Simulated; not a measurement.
# Ca2Br4O8, a composed functional: a self-consistent calculation at fixed positions

Program: an electronic-structure code (development build), plane waves with its own PAW datasets. The cell is a known structure type with other elements put in, then strained and with its atoms displaced. It was generated, and needn't be a real material.

## Input

Lengths are in Å, energies in eV and positions fractional. Keys for the starting density, mixing and convergence are left out.

```yaml
crystal:
  lattice:
    - [6.810457, -0.111031, -0.002111]
    - [-2.409023, 6.048599, 0.031968]
    - [-0.521267, -1.392211, 8.734377]
  atoms:
    - { symbol: Ca, position: [0.130547, 0.987084, 0.269803] }
    - { symbol: Ca, position: [0.883157, 0.010181, 0.742836] }
    - { symbol: Br, position: [0.301603, 0.731177, 0.054378] }
    - { symbol: Br, position: [0.693492, 0.272153, 0.960671] }
    - { symbol: Br, position: [0.752092, 0.769343, 0.412068] }
    - { symbol: Br, position: [0.244131, 0.23174, 0.588064] }
    - { symbol: O, position: [0.818039, 0.81793, 0.031017] }
    - { symbol: O, position: [0.181117, 0.183386, 0.959151] }
    - { symbol: O, position: [0.984757, 0.287833, 0.270382] }
    - { symbol: O, position: [0.024454, 0.7197, 0.727809] }
    - { symbol: O, position: [0.484586, 0.248438, 0.264278] }
    - { symbol: O, position: [0.53334, 0.754607, 0.734471] }
    - { symbol: O, position: [0.247828, 0.750729, 0.417711] }
    - { symbol: O, position: [0.75981, 0.252586, 0.585902] }
kpoints:
  mp_grid: { grid: [3, 3, 2], shift: [0.5, 0.5, 0.0] }
magnetization:
  spin_polarized: false
scf:
  occupations: { method: cold, width: 0.0183 }
  lower_state_search: "off"
hamiltonian:
  pseudopotentials: { kind: paw }
  xc: { exchange: r2scan, correlation: pbe }
basis:
  ecutwfc: 500
```

## Result

- Free energy: -19320.7263 eV per cell, -1380.0519 eV per atom (its zero depends on the PAW datasets)
- Energy extrapolated to zero smearing: -19320.7261 eV per cell
- Valence electrons: 96
- k-points at the start of the run: 10
- Spin: not polarised

Electrons near each atom are the smooth valence density's integral over a sphere (radii in Å: Ca 1.40, Br 1.40, O 0.95). The spheres may overlap, only waves up to 11 Å⁻¹ are summed, and the values aren't ionic charges.

| Atom | Electrons |
|---|---|
| Ca 1 | 8.38 |
| Ca 2 | 8.41 |
| Br 3 | 5.71 |
| Br 4 | 5.68 |
| Br 5 | 5.81 |
| Br 6 | 5.83 |
| O 7 | 5.17 |
| O 8 | 5.18 |
| O 9 | 5.15 |
| O 10 | 5.16 |
| O 11 | 5.19 |
| O 12 | 5.19 |
| O 13 | 5.16 |
| O 14 | 5.14 |

Long-wave Fourier components of the smooth valence density, as its integral over the cell times exp(-iG·r), in electrons:

| h k l | d, Å | Re | Im |
|---|---|---|---|
| 0 0 1 | 8.741 | -1.63 | -0.04 |
| 1 0 0 | 6.247 | 13.4 | -0.28 |
| 0 1 0 | 5.938 | 18.3 | 0.21 |
| 1 -1 0 | 5.532 | 9.36 | -0.44 |
| 1 0 -1 | 5.375 | 11.0 | -0.36 |
| 0 1 -1 | 5.304 | 5.38 | -0.80 |
| 1 0 1 | 4.833 | -12.1 | 1.63 |
| 1 -1 1 | 4.769 | -7.44 | 1.78 |
| 0 1 1 | 4.595 | -3.46 | 0.21 |
| 1 -1 -1 | 4.585 | 13.0 | -1.64 |
| 0 0 2 | 4.371 | -8.32 | 0.68 |
| 0 1 -2 | 3.809 | -4.84 | -1.43 |
| 1 0 -2 | 3.786 | -10.0 | -0.34 |
| 1 1 0 | 3.644 | 10.4 | -0.54 |

This state isn't known to be the ground state.
